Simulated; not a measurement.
# Bi2Te2S, B3LYP: a self-consistent calculation at fixed positions

Program: an electronic-structure code (development build), plane waves with its own PAW datasets. The cell is strained, with displaced atoms. It was generated, and needn't be a real material.

## Input

Lengths are in Å, energies in eV and positions fractional. Keys for the starting density, mixing and convergence are left out.

```yaml
crystal:
  lattice:
    - [4.238336, -0.035521, -0.050306]
    - [-2.14993, 3.704314, -0.005555]
    - [-2.246903, 1.163805, 10.256012]
  atoms:
    - { symbol: Bi, position: [0.052978, 0.82387, 0.298757] }
    - { symbol: Bi, position: [0.915313, 0.107994, 0.639076] }
    - { symbol: Te, position: [0.712586, 0.218944, 0.167349] }
    - { symbol: Te, position: [0.266317, 0.633375, 0.881745] }
    - { symbol: S, position: [0.433836, 0.491837, 0.483671] }
kpoints:
  mp_grid: { grid: [3, 3, 1], shift: [0, 0, 0] }
magnetization:
  spin_polarized: false
scf:
  occupations: { method: gaussian, width: 0.2169 }
hamiltonian:
  pseudopotentials: { kind: paw }
  xc: b3lyp
basis:
  ecutwfc: 420
```

## Result

The hybrid ran on the mesh above. Its free energy and density were then corrected to a 5×5×2 mesh, by adding the change that a BLYP run showed between the two meshes.

- Free energy: -39719.5340 eV per cell, -7943.9068 eV per atom (its zero depends on the PAW datasets)
- Valence electrons: 68
- k-points at the start of the run: 5
- Spin: not polarised

Electrons near each atom are the smooth valence density's integral over a sphere (radii in Å: Bi 1.40, Te 1.40, S 1.32). The spheres may overlap, only waves up to 11 Å⁻¹ are summed, and the values aren't ionic charges.

| Atom | Electrons |
|---|---|
| Bi 1 | 12.87 |
| Bi 2 | 12.58 |
| Te 3 | 14.25 |
| Te 4 | 13.95 |
| S 5 | 5.29 |

Long-wave Fourier components of the smooth valence density, as its integral over the cell times exp(-iG·r), in electrons:

| h k l | d, Å | Re | Im |
|---|---|---|---|
| 0 0 1 | 10.238 | -0.04 | -5.99 |
| 0 0 2 | 5.119 | -12.5 | -1.81 |
| 1 -1 -1 | 3.679 | 4.83 | -3.92 |
| 0 1 0 | 3.667 | 2.88 | -0.29 |
| 1 0 0 | 3.609 | 10.1 | 0.09 |
| 1 -1 0 | 3.588 | -10.4 | 8.19 |
| 1 0 -1 | 3.571 | -16.3 | -2.84 |
| 0 1 1 | 3.571 | -9.02 | -2.82 |
| 0 0 3 | 3.413 | -5.12 | 17.2 |
| 1 -1 -2 | 3.350 | 1.21 | 7.34 |
| 0 1 -1 | 3.345 | -4.13 | 6.49 |
| 1 0 1 | 3.258 | 2.85 | -3.64 |
| 1 0 -2 | 3.176 | -33.2 | -3.32 |
| 1 -1 1 | 3.153 | -33.5 | 6.64 |

This state isn't known to be the ground state.
